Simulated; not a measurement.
# K6Se4, PBE with spin-orbit coupling: a self-consistent calculation at fixed positions

Program: an electronic-structure code (development build), plane waves with its own PAW datasets. The cell is a known structure type with other elements put in, then strained and with its atoms displaced. It was generated, and needn't be a real material.

## Input

Lengths are in Å, energies in eV and positions fractional. Keys for the starting density, mixing and convergence are left out.

```yaml
crystal:
  lattice:
    - [0.013018, 0.168213, 6.834749]
    - [7.510792, -0.145824, 0.014485]
    - [3.614652, 7.043742, -3.237832]
  atoms:
    - { symbol: K, position: [0.196223, 0.219509, 0.29556] }
    - { symbol: K, position: [0.857356, 0.812539, 0.72484] }
    - { symbol: K, position: [0.400796, 0.453655, 0.755688] }
    - { symbol: K, position: [0.652087, 0.502684, 0.285927] }
    - { symbol: Se, position: [0.886156, 0.303071, 0.783686] }
    - { symbol: Se, position: [0.109961, 0.700746, 0.2182] }
    - { symbol: Se, position: [0.600423, 0.054364, 0.224521] }
    - { symbol: Se, position: [0.381103, 0.951226, 0.778116] }
    - { symbol: K, position: [0.252315, 0.98802, 0.031583] }
    - { symbol: K, position: [0.755515, 0.001607, 0.988389] }
kpoints:
  mp_grid: { grid: [3, 3, 3], shift: [0.5, 0.5, 0.5] }
magnetization:
  noncollinear: true
  spin_orbit: true
scf:
  occupations: { method: gaussian, width: 0.0184 }
hamiltonian:
  pseudopotentials: { kind: paw_fr }
  xc: pbe
basis:
  ecutwfc: 420
```

## Result

- Free energy: -31108.1517 eV per cell, -3110.8152 eV per atom (its zero depends on the PAW datasets)
- Energy extrapolated to zero smearing: -31108.1484 eV per cell
- Valence electrons: 118
- k-points at the start of the run: 14
- Spin: spinor wavefunctions, with every site's spin moment under 0.01 μB

Electrons near each atom are the smooth valence density's integral over a sphere (radii in Å: K 1.40, Se 1.40). The spheres may overlap, only waves up to 11 Å⁻¹ are summed, and the values aren't ionic charges.

| Atom | Electrons |
|---|---|
| K 1 | 7.80 |
| K 2 | 7.80 |
| K 3 | 7.80 |
| K 4 | 7.80 |
| Se 5 | 14.96 |
| Se 6 | 14.99 |
| Se 7 | 14.99 |
| Se 8 | 14.96 |
| K 9 | 8.20 |
| K 10 | 8.15 |

Long-wave Fourier components of the smooth valence density, as its integral over the cell times exp(-iG·r), in electrons:

| h k l | d, Å | Re | Im |
|---|---|---|---|
| 0 0 1 | 7.190 | 21.8 | -0.62 |
| 0 1 0 | 6.761 | 23.7 | -2.40 |
| 0 1 1 | 6.553 | 25.1 | 1.70 |
| 1 0 0 | 6.288 | -3.33 | -0.53 |
| 1 0 -1 | 6.056 | 4.75 | -1.78 |
| 1 1 0 | 5.064 | -4.88 | 1.79 |
| 1 -1 -1 | 5.038 | -2.23 | -2.10 |
| 1 -1 0 | 4.251 | -25.2 | -6.34 |
| 1 1 1 | 4.161 | 26.9 | 4.61 |
| 1 1 -1 | 4.121 | -23.5 | -2.35 |
| 0 1 -1 | 4.112 | 9.08 | 0.60 |
| 1 0 1 | 4.016 | -3.42 | 0.66 |
| 1 -1 -2 | 4.012 | 27.0 | 2.81 |
| 0 1 2 | 3.972 | 16.9 | -2.48 |

A later search on this cell and these settings reached a state 13 meV per atom lower, so the state above isn't the ground state.
